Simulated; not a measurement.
# Zr2Al4, PBE0: a self-consistent calculation at fixed positions

Program: an electronic-structure code (development build), plane waves with its own PAW datasets. The cell is a known structure type with other elements put in, at an estimated volume. It was generated, and needn't be a real material.

## Input

Lengths are in Å, energies in eV and positions fractional. Keys for the starting density, mixing and convergence are left out.

```yaml
crystal:
  lattice:
    - [0.0, 3.740614, 3.740614]
    - [3.740614, 0.0, 3.740614]
    - [3.740614, 3.740614, 0.0]
  atoms:
    - { symbol: Zr, position: [0.0, 0.0, 0.0] }
    - { symbol: Zr, position: [0.25, 0.25, 0.25] }
    - { symbol: Al, position: [0.625, 0.625, 0.625] }
    - { symbol: Al, position: [0.125, 0.625, 0.625] }
    - { symbol: Al, position: [0.625, 0.625, 0.125] }
    - { symbol: Al, position: [0.625, 0.125, 0.625] }
kpoints:
  mp_grid: { grid: [3, 3, 3], shift: [0, 0, 0] }
magnetization:
  spin_polarized: false
scf:
  occupations: { method: cold, width: 0.0119 }
hamiltonian:
  pseudopotentials: { kind: paw }
  xc: pbe0
basis:
  ecutwfc: 420
```

## Result

The hybrid ran on the mesh above. Its free energy and density were then corrected to a 4×4×4 mesh, by adding the change that a PBE run showed between the two meshes.

- Free energy: -10527.3077 eV per cell, -1754.5513 eV per atom (its zero depends on the PAW datasets)
- Valence electrons: 36
- k-points at the start of the run: 4
- Spin: not polarised

Electrons near each atom are the smooth valence density's integral over a sphere (radii in Å: Zr 1.40, Al 1.40). The spheres may overlap, only waves up to 11 Å⁻¹ are summed, and the values aren't ionic charges.

| Atom | Electrons |
|---|---|
| Zr 1 | 10.00 |
| Zr 2 | 10.00 |
| Al 3 | 2.36 |
| Al 4 | 2.36 |
| Al 5 | 2.36 |
| Al 6 | 2.36 |

Long-wave Fourier components of the smooth valence density, as the integral over the cell of the density times exp(-iG·r), in electrons:

| h k l | d, Å | Re | Im |
|---|---|---|---|
| 0 1 0 | 4.319 | 6.32 | -6.32 |
| 1 0 0 | 4.319 | 6.32 | -6.32 |
| 1 1 1 | 4.319 | 6.32 | 6.32 |
| 0 0 1 | 4.319 | 6.32 | -6.32 |
| 1 -1 0 | 2.645 | 9.90 | 0.00 |
| 1 2 1 | 2.645 | 9.90 | 0.00 |
| 2 1 1 | 2.645 | 9.90 | 0.00 |
| 0 1 -1 | 2.645 | 9.90 | 0.00 |
| 1 0 -1 | 2.645 | 9.90 | 0.00 |
| 1 1 2 | 2.645 | 9.90 | 0.00 |
| 1 2 0 | 2.256 | 3.83 | 3.83 |
| 1 -1 1 | 2.256 | 3.83 | -3.83 |
| 1 -1 -1 | 2.256 | 3.83 | 3.83 |
| 2 1 0 | 2.256 | 3.83 | 3.83 |

This state isn't known to be the ground state.
